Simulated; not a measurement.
# F6K2Ir, PBE: a self-consistent calculation at fixed positions

Program: an electronic-structure code (development build), plane waves with its own PAW datasets. The cell is strained, with displaced atoms. It was generated, and needn't be a real material.

## Input

Lengths are in Å, energies in eV and positions fractional. Keys for the starting density, mixing and convergence are left out.

```yaml
crystal:
  lattice:
    - [5.855455, 0.042035, -0.084857]
    - [-2.891324, 5.015604, -0.016175]
    - [-0.068173, -0.054364, 4.700377]
  atoms:
    - { symbol: F, position: [0.164607, 0.833369, 0.184197] }
    - { symbol: F, position: [0.178893, 0.31807, 0.228386] }
    - { symbol: F, position: [0.68773, 0.849068, 0.232967] }
    - { symbol: F, position: [0.830032, 0.161482, 0.77404] }
    - { symbol: F, position: [0.32665, 0.134838, 0.796698] }
    - { symbol: F, position: [0.810737, 0.668969, 0.768924] }
    - { symbol: K, position: [0.328839, 0.682724, 0.704018] }
    - { symbol: K, position: [0.682425, 0.318092, 0.295233] }
    - { symbol: Ir, position: [0.981167, 0.001193, 0.018241] }
kpoints:
  mp_grid: { grid: [4, 4, 4], shift: [0.0, 0.0, 0.5] }
magnetization:
  spin_polarized: false
scf:
  occupations: { method: fermi_dirac }
  lower_state_search: "off"
hamiltonian:
  pseudopotentials: { kind: paw }
  xc: pbe
basis:
  ecutwfc: 420
```

## Result

- Free energy: -19863.3702 eV per cell, -2207.0411 eV per atom (its zero depends on the PAW datasets)
- Energy extrapolated to zero smearing: -19863.2420 eV per cell
- Valence electrons: 77
- k-points at the start of the run: 32
- Spin: not polarised

Electrons near each atom are the smooth valence density's integral over a sphere (radii in Å: F 0.96, K 1.40, Ir 1.40). The spheres may overlap, only waves up to 11 Å⁻¹ are summed, and the values aren't ionic charges.

| Atom | Electrons |
|---|---|
| F 1 | 6.73 |
| F 2 | 6.75 |
| F 3 | 6.77 |
| F 4 | 6.73 |
| F 5 | 6.67 |
| F 6 | 6.68 |
| K 7 | 7.82 |
| K 8 | 7.82 |
| Ir 9 | 16.68 |

Long-wave Fourier components of the smooth valence density, as the integral over the cell of the density times exp(-iG·r), in electrons:

| h k l | d, Å | Re | Im |
|---|---|---|---|
| 1 0 0 | 5.091 | 13.4 | 2.32 |
| 0 1 0 | 5.035 | 16.6 | 0.17 |
| 1 -1 0 | 5.030 | 12.2 | 1.25 |
| 0 0 1 | 4.698 | 16.9 | -1.13 |
| 1 0 -1 | 3.517 | 13.5 | 1.33 |
| 0 1 -1 | 3.475 | 16.4 | 1.24 |
| 1 -1 -1 | 3.456 | 11.8 | 1.26 |
| 1 -1 1 | 3.411 | 14.1 | -3.24 |
| 0 1 1 | 3.397 | 12.7 | -0.65 |
| 1 0 1 | 3.391 | 13.0 | -3.23 |
| 1 1 0 | 2.930 | 8.86 | 0.19 |
| 2 -1 0 | 2.927 | 7.70 | 3.26 |
| 1 -2 0 | 2.895 | 7.92 | 0.12 |
| 2 0 0 | 2.546 | -15.2 | 2.29 |

This state isn't known to be the ground state.
